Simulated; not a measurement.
# TiFeO2, HSE06: a self-consistent calculation at fixed positions

Program: an electronic-structure code (development build), plane waves with its own PAW datasets. The cell is a known structure type with other elements put in, at an estimated volume. It was generated, and needn't be a real material.

## Input

Lengths are in Å, energies in eV and positions fractional. Keys for the starting density, mixing and convergence are left out.

```yaml
crystal:
  lattice:
    - [0.68910284, -2.79498442, 0.0]
    - [0.68910284, -1.31253997, -2.46762776]
    - [5.32365854, 2.79498442, 0.0]
  atoms:
    - { symbol: Ti, position: [0.0, 0.0, 0.0], spin: 1.0 }
    - { symbol: Fe, position: [0.0, 0.5, 0.5], spin: 4.0 }
    - { symbol: O, position: [0.222, 0.889, 0.333], spin: 0.0 }
    - { symbol: O, position: [0.778, 0.111, 0.667], spin: 0.0 }
kpoints:
  mp_grid: { grid: [7, 7, 3], shift: [0, 0, 0] }
magnetization:
  spin_polarized: true
scf:
  occupations: { method: fermi_dirac }
hamiltonian:
  pseudopotentials: { kind: paw }
  xc: hse06
basis:
  ecutwfc: 420
```

## Result

- Free energy: -8113.2205 eV per cell, -2028.3051 eV per atom (its zero depends on the PAW datasets)
- Energy extrapolated to zero smearing: -8113.2070 eV per cell
- Valence electrons: 40
- k-points at the start of the run: 44
- Spin: collinear
- Total spin moment of the cell: about 3.8 μB

Electrons near each atom are the smooth valence density's integral over a sphere (radii in Å: Ti 1.40, Fe 1.40, O 0.95). The spheres may overlap, only waves up to 11 Å⁻¹ are summed, and the values aren't ionic charges. The spin moments are the program's own, from other spheres that don't overlap.

| Atom | Electrons | Spin moment, μB |
|---|---|---|
| Ti 1 | 11.36 | -0.38 |
| Fe 2 | 16.73 | 3.79 |
| O 3 | 5.93 | 0.23 |
| O 4 | 5.93 | 0.23 |

Long-wave Fourier components of the smooth valence density, as its integral over the cell times exp(-iG·r), in electrons:

| h k l | d, Å | Re | Im |
|---|---|---|---|
| 0 0 1 | 5.779 | -9.56 | 0.00 |
| 0 0 2 | 2.889 | 13.7 | 0.00 |
| 0 1 0 | 2.468 | 2.05 | 0.00 |
| 1 1 0 | 2.468 | 2.05 | 0.00 |
| 1 0 -1 | 2.468 | 2.05 | 0.00 |
| 0 1 1 | 2.396 | 16.9 | 0.00 |
| 1 1 -1 | 2.396 | 16.9 | 0.00 |
| 1 0 0 | 2.396 | 16.9 | 0.00 |
| 0 1 -1 | 2.161 | 7.84 | 0.00 |
| 1 1 1 | 2.161 | 7.84 | 0.00 |
| 1 0 -2 | 2.161 | 7.84 | 0.00 |
| 0 1 2 | 2.024 | -9.53 | 0.00 |
| 1 1 -2 | 2.024 | -9.53 | 0.00 |
| 1 0 1 | 2.024 | -9.53 | 0.00 |

This state isn't known to be the ground state. A hybrid can settle in a wrong state on a partly filled d or f shell, so these values are doubtful.
